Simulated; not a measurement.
# La8O8Te4, PBE: a self-consistent calculation at fixed positions

Program: an electronic-structure code (development build), plane waves with its own PAW datasets. The cell is strained, with displaced atoms. It was generated, and needn't be a real material.

## Input

Lengths are in Å, energies in eV and positions fractional. Keys for the starting density, mixing and convergence are left out.

```yaml
crystal:
  lattice:
    - [-1.997289, 2.011119, 6.703354]
    - [8.020816, -0.036364, 0.021391]
    - [-0.036364, 8.12349, -0.036281]
  atoms:
    - { symbol: La, position: [0.700772, 0.172443, 0.316489] }
    - { symbol: La, position: [0.693359, 0.673687, 0.316564] }
    - { symbol: La, position: [0.708992, 0.18479, 0.831465] }
    - { symbol: La, position: [0.690016, 0.675629, 0.835653] }
    - { symbol: La, position: [0.328054, 0.333403, 0.157358] }
    - { symbol: La, position: [0.299607, 0.822171, 0.162995] }
    - { symbol: La, position: [0.304024, 0.328034, 0.667511] }
    - { symbol: La, position: [0.309975, 0.821224, 0.668692] }
    - { symbol: O, position: [0.49479, 0.127012, 0.60909] }
    - { symbol: O, position: [0.505438, 0.635963, 0.617501] }
    - { symbol: O, position: [0.485398, 0.120075, 0.125003] }
    - { symbol: O, position: [0.49891, 0.627356, 0.129078] }
    - { symbol: O, position: [0.508099, 0.371759, 0.874047] }
    - { symbol: O, position: [0.51563, 0.886027, 0.87688] }
    - { symbol: O, position: [0.501764, 0.364004, 0.37103] }
    - { symbol: O, position: [0.508797, 0.871504, 0.370696] }
    - { symbol: Te, position: [0.003191, 0.003126, 0.997405] }
    - { symbol: Te, position: [0.990969, 0.485438, 0.004664] }
    - { symbol: Te, position: [0.993373, 0.002195, 0.511838] }
    - { symbol: Te, position: [0.988745, 0.49219, 0.488605] }
kpoints:
  mp_grid: { grid: [3, 3, 3], shift: [0.5, 0.5, 0.0] }
magnetization:
  spin_polarized: false
scf:
  occupations: { method: fermi_dirac, width: 0.0541 }
  lower_state_search: "off"
hamiltonian:
  pseudopotentials: { kind: paw }
  xc: pbe
basis:
  ecutwfc: 420
```

## Result

- Free energy: -82498.9366 eV per cell, -4124.9468 eV per atom (its zero depends on the PAW datasets)
- Energy extrapolated to zero smearing: -82498.9366 eV per cell
- Valence electrons: 200
- k-points at the start of the run: 14
- Spin: not polarised

Electrons near each atom are the smooth valence density's integral over a sphere (radii in Å: La 1.40, O 0.95, Te 1.40). The spheres may overlap, only waves up to 11 Å⁻¹ are summed, and the values aren't ionic charges.

| Atom | Electrons |
|---|---|
| La 1 | 8.26 |
| La 2 | 8.29 |
| La 3 | 8.23 |
| La 4 | 8.26 |
| La 5 | 8.36 |
| La 6 | 8.23 |
| La 7 | 8.21 |
| La 8 | 8.24 |
| O 9 | 5.65 |
| O 10 | 5.68 |
| O 11 | 5.70 |
| O 12 | 5.73 |
| O 13 | 5.71 |
| O 14 | 5.68 |
| O 15 | 5.68 |
| O 16 | 5.68 |
| Te 17 | 14.23 |
| Te 18 | 14.25 |
| Te 19 | 14.21 |
| Te 20 | 14.21 |

Long-wave Fourier components of the smooth valence density, as the integral over the cell of the density times exp(-iG·r), in electrons:

| h k l | d, Å | Re | Im |
|---|---|---|---|
| 0 0 1 | 7.794 | 2.02 | -1.57 |
| 0 1 0 | 7.696 | -0.18 | -2.46 |
| 1 0 0 | 6.718 | -13.1 | 3.53 |
| 1 0 1 | 5.991 | 0.21 | 1.59 |
| 1 -1 0 | 5.960 | 0.17 | 1.26 |
| 0 1 1 | 5.682 | 0.06 | 1.60 |
| 0 1 -1 | 5.292 | -0.81 | -3.05 |
| 1 -1 1 | 5.254 | -0.87 | 1.63 |
| 1 0 -1 | 4.500 | -0.71 | -1.67 |
| 1 1 0 | 4.475 | 0.65 | -3.46 |
| 1 -1 -1 | 4.343 | 1.51 | -2.76 |
| 1 1 1 | 4.333 | 1.67 | 0.96 |
| 0 0 2 | 3.897 | 22.2 | -2.00 |
| 1 0 2 | 3.878 | 15.2 | 0.15 |

This state isn't known to be the ground state.
